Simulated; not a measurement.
# Ce3Pd3Mg3, PBE: a self-consistent calculation at fixed positions

Program: an electronic-structure code (development build), plane waves with its own PAW datasets. The cell matches entry 1534570 of the Crystallography Open Database, at 0.993 times its volume per atom.

## Input

Lengths are in Å, energies in eV and positions fractional. Keys for the starting density, mixing and convergence are left out.

```yaml
crystal:
  lattice:
    - [3.826985, 6.62853, 0.0]
    - [-3.826985, 6.62853, 0.0]
    - [0.0, 0.0, 4.093522]
  atoms:
    - { symbol: Ce, position: [0.58362, 0.41638, 0.5] }
    - { symbol: Ce, position: [0.41638, 0.0, 0.5] }
    - { symbol: Ce, position: [0.0, 0.58362, 0.5] }
    - { symbol: Pd, position: [0.0, 0.0, 0.5] }
    - { symbol: Mg, position: [0.2375, 0.7625, 0.0] }
    - { symbol: Mg, position: [0.7625, 0.0, 0.0] }
    - { symbol: Mg, position: [0.0, 0.2375, 0.0] }
    - { symbol: Pd, position: [0.3333, 0.3334, 0.0] }
    - { symbol: Pd, position: [0.6667, 0.6666, 0.0] }
kpoints:
  mp_grid: { grid: [3, 3, 5], shift: [0.0, 0.0, 0.5] }
magnetization:
  spin_polarized: false
scf:
  occupations: { method: fermi_dirac }
  lower_state_search: "off"
hamiltonian:
  pseudopotentials: { kind: paw }
  xc: pbe
basis:
  ecutwfc: 420
```

## Result

- Free energy: -46421.9960 eV per cell, -5157.9996 eV per atom (its zero depends on the PAW datasets)
- Energy extrapolated to zero smearing: -46421.6177 eV per cell
- Valence electrons: 120
- k-points at the start of the run: 12
- Spin: not polarised

Electrons near each atom are the smooth valence density's integral over a sphere (radii in Å: Ce 1.40, Pd 1.40, Mg 1.40). The spheres may overlap, only waves up to 11 Å⁻¹ are summed, and the values aren't ionic charges.

| Atom | Electrons |
|---|---|
| Ce 1 | 9.30 |
| Ce 2 | 9.30 |
| Ce 3 | 9.30 |
| Pd 4 | 17.34 |
| Mg 5 | 9.05 |
| Mg 6 | 9.05 |
| Mg 7 | 9.05 |
| Pd 8 | 17.29 |
| Pd 9 | 17.29 |

Long-wave Fourier components of the smooth valence density, as its integral over the cell times exp(-iG·r), in electrons:

| h k l | d, Å | Re | Im |
|---|---|---|---|
| 0 1 0 | 6.628 | 3.53 | 0.00 |
| 1 0 0 | 6.628 | 3.55 | 0.00 |
| 1 1 0 | 6.628 | 3.55 | 0.00 |
| 0 0 1 | 4.093 | 17.7 | 0.00 |
| 1 -1 0 | 3.827 | 26.6 | 2.50 |
| 1 2 0 | 3.827 | 26.6 | 2.50 |
| 2 1 0 | 3.827 | 26.6 | -2.50 |
| 0 1 1 | 3.483 | -13.1 | 0.00 |
| 0 1 -1 | 3.483 | -13.1 | 0.00 |
| 1 0 1 | 3.483 | -13.1 | 0.00 |
| 1 0 -1 | 3.483 | -13.1 | 0.00 |
| 1 1 1 | 3.483 | -13.1 | 0.00 |
| 1 1 -1 | 3.483 | -13.1 | 0.00 |
| 0 2 0 | 3.314 | 3.41 | 0.00 |

This state isn't known to be the ground state.
